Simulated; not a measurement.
# In12Tl4, a composed functional: a self-consistent calculation at fixed positions

Program: an electronic-structure code (development build), plane waves with its own PAW datasets. The cell is a slab in vacuum. It was generated, and needn't be a real material.

## Input

Lengths are in Å, energies in eV and positions fractional. Keys for the starting density, mixing and convergence are left out.

```yaml
crystal:
  lattice:
    - [7.678152, 0.0, 0.0]
    - [0.027561, 7.360219, 0.0]
    - [0.0, 0.0, 23.44023199]
  atoms:
    - { symbol: In, position: [0.034063, 0.128494, 0.47943439] }
    - { symbol: In, position: [0.997464, 0.335826, 0.6373756] }
    - { symbol: In, position: [0.994156, 0.819181, 0.57416759] }
    - { symbol: In, position: [0.981188, 0.65788, 0.41456117] }
    - { symbol: In, position: [0.502667, 0.368955, 0.62606839] }
    - { symbol: In, position: [0.504279, 0.101119, 0.47792681] }
    - { symbol: In, position: [0.50478, 0.685246, 0.40911228] }
    - { symbol: In, position: [0.527268, 0.833511, 0.58207113] }
    - { symbol: In, position: [0.272239, 0.022373, 0.36292199] }
    - { symbol: In, position: [0.737328, 0.979931, 0.3626244] }
    - { symbol: In, position: [0.735316, 0.493761, 0.5243192] }
    - { symbol: In, position: [0.263914, 0.490959, 0.51567463] }
    - { symbol: Tl, position: [0.250862, 0.331608, 0.41521914] }
    - { symbol: Tl, position: [0.760068, 0.108007, 0.57865241] }
    - { symbol: Tl, position: [0.204903, 0.664155, 0.63373255] }
    - { symbol: Tl, position: [0.755427, 0.863947, 0.46256841] }
kpoints:
  mp_grid: { grid: [3, 3, 1], shift: [0.5, 0.0, 0.0] }
magnetization:
  spin_polarized: false
scf:
  occupations: { method: fermi_dirac }
  lower_state_search: "off"
hamiltonian:
  pseudopotentials: { kind: paw }
  xc: { exchange: { b88: 0.75, rpbe: 0.25 }, correlation: lyp }
efield:
  axis: 3
  dipole_correction: true
  amplitude: 0.025
basis:
  ecutwfc: 420
```

## Result

- Free energy: -113182.9320 eV per cell, -7073.9332 eV per atom (its zero depends on the PAW datasets)
- Energy extrapolated to zero smearing: -113182.7991 eV per cell
- Valence electrons: 208
- k-points at the start of the run: 5
- Spin: not polarised

Electrons near each atom are the smooth valence density's integral over a sphere (radii in Å: In 1.40, Tl 1.40). The spheres may overlap, only waves up to 11 Å⁻¹ are summed, and the values aren't ionic charges.

| Atom | Electrons |
|---|---|
| In 1 | 11.50 |
| In 2 | 11.38 |
| In 3 | 11.63 |
| In 4 | 11.48 |
| In 5 | 11.37 |
| In 6 | 11.55 |
| In 7 | 11.47 |
| In 8 | 11.46 |
| In 9 | 11.44 |
| In 10 | 11.51 |
| In 11 | 11.43 |
| In 12 | 11.49 |
| Tl 13 | 11.55 |
| Tl 14 | 11.53 |
| Tl 15 | 11.49 |
| Tl 16 | 11.80 |

Long-wave Fourier components of the smooth valence density, as its integral over the cell times exp(-iG·r), in electrons:

| h k l | d, Å | Re | Im |
|---|---|---|---|
| 0 0 1 | 23.440 | -173 | 3.89 |
| 0 0 2 | 11.720 | 89.4 | -4.35 |
| 0 0 3 | 7.813 | -5.26 | 0.55 |
| 1 0 0 | 7.678 | -0.56 | 2.84 |
| 0 1 0 | 7.360 | 8.05 | 7.28 |
| 1 0 1 | 7.297 | -0.84 | -0.67 |
| 1 0 -1 | 7.297 | 2.69 | -10.6 |
| 0 1 1 | 7.022 | -0.61 | -27.6 |
| 0 1 -1 | 7.022 | -11.8 | 14.3 |
| 1 0 2 | 6.423 | 4.56 | 5.86 |
| 1 0 -2 | 6.423 | -7.24 | 16.9 |
| 0 1 2 | 6.233 | -4.54 | 28.2 |
| 0 1 -2 | 6.233 | 8.87 | -20.1 |
| 0 0 4 | 5.860 | -39.9 | 5.20 |

This state isn't known to be the ground state.
